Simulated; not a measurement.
# Se4Cm2, PBE +U with spin-orbit coupling: a self-consistent calculation at fixed positions

Program: an electronic-structure code (development build), plane waves with its own PAW datasets. The cell matches entry 9008340 of the Crystallography Open Database, at 0.978 times its volume per atom.

## Input

Lengths are in Å, energies in eV and positions fractional. Keys for the starting density, mixing and convergence are left out.

```yaml
crystal:
  lattice:
    - [4.065253, 0.0, 0.0]
    - [0.0, 4.065253, 0.0]
    - [0.0, 0.0, 8.306177]
  atoms:
    - { symbol: Se, position: [0.0, 0.0, 0.0] }
    - { symbol: Se, position: [0.5, 0.5, 0.0] }
    - { symbol: Se, position: [0.5, 0.0, 0.63] }
    - { symbol: Se, position: [0.0, 0.5, 0.37] }
    - { symbol: Cm, position: [0.5, 0.0, 0.27], spin: 7, spin_axis: [1.0, 0.0, 0.0] }
    - { symbol: Cm, position: [0.0, 0.5, 0.73], spin: 7, spin_axis: [1.0, 0.0, 0.0] }
kpoints:
  mp_grid: { grid: [5, 5, 2], shift: [0.5, 0.5, 0.0] }
magnetization:
  noncollinear: true
  spin_orbit: true
scf:
  occupations: { method: fermi_dirac }
hamiltonian:
  pseudopotentials: { kind: paw_fr }
  xc: pbe
  hubbard:
    projectors: all-electron-ortho-atomic
    sites: [{ species: Cm, l: f, u_eff: 5.9 }]
basis:
  ecutwfc: 420
```

## Result

- Free energy: -54498.2109 eV per cell, -9083.0351 eV per atom (its zero depends on the PAW datasets)
- Energy extrapolated to zero smearing: -54498.1920 eV per cell
- Valence electrons: 100
- k-points at the start of the run: 18
- Spin: spinor wavefunctions
- Total spin moment of the cell: about (13.4, 0.0, 0.0) μB

Electrons near each atom are the smooth valence density's integral over a sphere (radii in Å: Se 1.40, Cm 1.40). The spheres may overlap, only waves up to 11 Å⁻¹ are summed, and the values aren't ionic charges. The spin moments are the program's own, under a smooth weight round each atom that overlaps its neighbours', so an atom can show some of a neighbour's spin and they needn't add up to the total.

| Atom | Electrons | Spin moment (x, y, z), μB |
|---|---|---|
| Se 1 | 15.02 | -0.02, 0.00, 0.00 |
| Se 2 | 15.02 | -0.02, 0.00, 0.00 |
| Se 3 | 15.16 | -0.04, 0.00, 0.00 |
| Se 4 | 15.16 | -0.04, 0.00, 0.00 |
| Cm 5 | 15.27 | 5.99, 0.00, 0.00 |
| Cm 6 | 15.27 | 5.99, 0.00, 0.00 |

Eigenvalues of the Hubbard occupation matrices (spin and orbital together):

- Cm 5 5f: 0.01 0.01 0.01 0.01 0.01 0.01 0.01 1.00 1.00 1.00 1.00 1.00 1.00 1.00
- Cm 6 5f: 0.01 0.01 0.01 0.01 0.01 0.01 0.01 1.00 1.00 1.00 1.00 1.00 1.00 1.00

Long-wave Fourier components of the smooth valence density, as its integral over the cell times exp(-iG·r), in electrons:

| h k l | d, Å | Re | Im |
|---|---|---|---|
| 0 0 1 | 8.306 | 5.37 | 0.00 |
| 0 0 2 | 4.153 | 0.03 | 0.00 |
| 0 1 1 | 3.651 | 0.00 | -4.62 |
| 0 1 -1 | 3.651 | 0.00 | 4.62 |
| 1 0 1 | 3.651 | 0.00 | 4.63 |
| 1 0 -1 | 3.651 | 0.00 | -4.63 |
| 0 1 2 | 2.905 | 0.00 | -16.8 |
| 0 1 -2 | 2.905 | 0.00 | 16.8 |
| 1 0 2 | 2.905 | 0.00 | 16.8 |
| 1 0 -2 | 2.905 | 0.00 | -16.8 |
| 1 1 0 | 2.875 | -18.3 | 0.00 |
| 1 -1 0 | 2.875 | -18.3 | 0.00 |
| 0 0 3 | 2.769 | 42.7 | 0.00 |
| 1 1 1 | 2.716 | 36.4 | 0.00 |

This state isn't known to be the ground state. An open f shell has many self-consistent states, and a run often ends in a higher one.
